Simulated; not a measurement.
# SrHg, HSE06 with spin-orbit coupling: a self-consistent calculation at fixed positions

Program: an electronic-structure code (development build), plane waves with its own PAW datasets. The cell is a known structure type with other elements put in, at an estimated volume. It was generated, and needn't be a real material.

## Input

Lengths are in Å, energies in eV and positions fractional. Keys for the starting density, mixing and convergence are left out.

```yaml
crystal:
  lattice:
    - [4.100898, 0.0, 0.0]
    - [0.0, 4.100898, 0.0]
    - [0.0, 0.0, 4.100898]
  atoms:
    - { symbol: Sr, position: [0.5, 0.5, 0.5] }
    - { symbol: Hg, position: [0.0, 0.0, 0.0] }
kpoints:
  mp_grid: { grid: [3, 3, 3], shift: [0, 0, 0] }
magnetization:
  noncollinear: true
  spin_orbit: true
scf:
  occupations: { method: cold, width: 0.0659 }
hamiltonian:
  pseudopotentials: { kind: paw_fr }
  xc: hse06
basis:
  ecutwfc: 420
```

## Result

The hybrid ran on the mesh above. Its free energy and density were then corrected to a 5×5×5 mesh, by adding the change that a PBE run showed between the two meshes.

- Free energy: -17379.0065 eV per cell, -8689.5032 eV per atom (its zero depends on the PAW datasets)
- Valence electrons: 30
- k-points at the start of the run: 4
- Spin: spinor wavefunctions, with every site's spin moment under 0.01 μB

Electrons near each atom are the smooth valence density's integral over a sphere (radii in Å: Sr 1.40, Hg 1.40). The spheres may overlap, only waves up to 11 Å⁻¹ are summed, and the values aren't ionic charges.

| Atom | Electrons |
|---|---|
| Sr 1 | 7.96 |
| Hg 2 | 18.58 |

Long-wave Fourier components of the smooth valence density, as its integral over the cell times exp(-iG·r), in electrons:

| h k l | d, Å | Re | Im |
|---|---|---|---|
| 0 0 1 | 4.101 | 9.25 | 0.00 |
| 0 1 0 | 4.101 | 9.25 | 0.00 |
| 1 0 0 | 4.101 | 9.25 | 0.00 |
| 0 1 1 | 2.900 | 16.5 | 0.00 |
| 0 1 -1 | 2.900 | 16.5 | 0.00 |
| 1 0 1 | 2.900 | 16.5 | 0.00 |
| 1 0 -1 | 2.900 | 16.5 | 0.00 |
| 1 1 0 | 2.900 | 16.5 | 0.00 |
| 1 -1 0 | 2.900 | 16.5 | 0.00 |
| 1 1 1 | 2.368 | 6.40 | 0.00 |
| 1 1 -1 | 2.368 | 6.40 | 0.00 |
| 1 -1 1 | 2.368 | 6.40 | 0.00 |
| 1 -1 -1 | 2.368 | 6.40 | 0.00 |
| 0 0 2 | 2.050 | 10.5 | 0.00 |

This state isn't known to be the ground state.
